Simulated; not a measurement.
# Rb2KF6V, HSE06: a self-consistent calculation at fixed positions

Program: an electronic-structure code (development build), plane waves with its own PAW datasets. The cell is strained, with displaced atoms. It was generated, and needn't be a real material.

## Input

Lengths are in Å, energies in eV and positions fractional. Keys for the starting density, mixing and convergence are left out.

```yaml
crystal:
  lattice:
    - [0.011998, 4.397022, 4.38099]
    - [4.372184, 0.02235, 4.370639]
    - [4.430983, 4.445469, -0.036449]
  atoms:
    - { symbol: Rb, position: [0.246204, 0.269145, 0.189525] }
    - { symbol: Rb, position: [0.758704, 0.703169, 0.748704] }
    - { symbol: K, position: [0.518407, 0.467863, 0.50735] }
    - { symbol: F, position: [0.785319, 0.229359, 0.227607] }
    - { symbol: F, position: [0.234433, 0.801309, 0.208098] }
    - { symbol: F, position: [0.215782, 0.751277, 0.784461] }
    - { symbol: F, position: [0.762686, 0.224935, 0.794706] }
    - { symbol: F, position: [0.236499, 0.205483, 0.775837] }
    - { symbol: F, position: [0.877683, 0.754614, 0.193887] }
    - { symbol: V, position: [0.021382, 0.059831, 0.950764] }
kpoints:
  mp_grid: { grid: [2, 2, 2], shift: [0, 0, 0] }
magnetization:
  spin_polarized: false
scf:
  occupations: { method: fermi_dirac }
hamiltonian:
  pseudopotentials: { kind: paw }
  xc: hse06
basis:
  ecutwfc: 420
```

## Result

The hybrid ran on the mesh above. Its free energy and density were then corrected to a 4×4×4 mesh, by adding the change that a PBE run showed between the two meshes.

- Free energy: -15848.0540 eV per cell, -1584.8054 eV per atom (its zero depends on the PAW datasets)
- Valence electrons: 82
- k-points at the start of the run: 8
- Spin: not polarised

Electrons near each atom are the smooth valence density's integral over a sphere (radii in Å: Rb 1.40, K 1.40, F 0.96, V 1.40). The spheres may overlap, only waves up to 11 Å⁻¹ are summed, and the values aren't ionic charges.

| Atom | Electrons |
|---|---|
| Rb 1 | 7.47 |
| Rb 2 | 7.46 |
| K 3 | 7.99 |
| F 4 | 6.76 |
| F 5 | 6.74 |
| F 6 | 6.74 |
| F 7 | 6.80 |
| F 8 | 6.92 |
| F 9 | 6.75 |
| V 10 | 13.71 |

Long-wave Fourier components of the smooth valence density, as its integral over the cell times exp(-iG·r), in electrons:

| h k l | d, Å | Re | Im |
|---|---|---|---|
| 0 0 1 | 5.136 | 14.7 | 3.98 |
| 1 1 1 | 5.079 | 9.37 | -3.02 |
| 1 0 0 | 5.061 | 13.3 | -2.55 |
| 0 1 0 | 5.045 | 6.24 | -5.15 |
| 1 0 1 | 4.410 | 17.7 | -5.25 |
| 0 1 1 | 4.395 | 17.6 | -1.68 |
| 1 1 0 | 4.394 | 18.8 | -2.92 |
| 1 1 2 | 3.138 | 11.0 | 5.38 |
| 1 0 -1 | 3.124 | 14.3 | -2.18 |
| 0 1 -1 | 3.122 | 10.7 | -3.36 |
| 2 1 1 | 3.103 | 14.7 | 3.83 |
| 1 2 1 | 3.091 | 9.99 | -2.98 |
| 1 -1 0 | 3.088 | 9.39 | -5.85 |
| 1 0 2 | 2.676 | -4.50 | 3.24 |

This state isn't known to be the ground state.
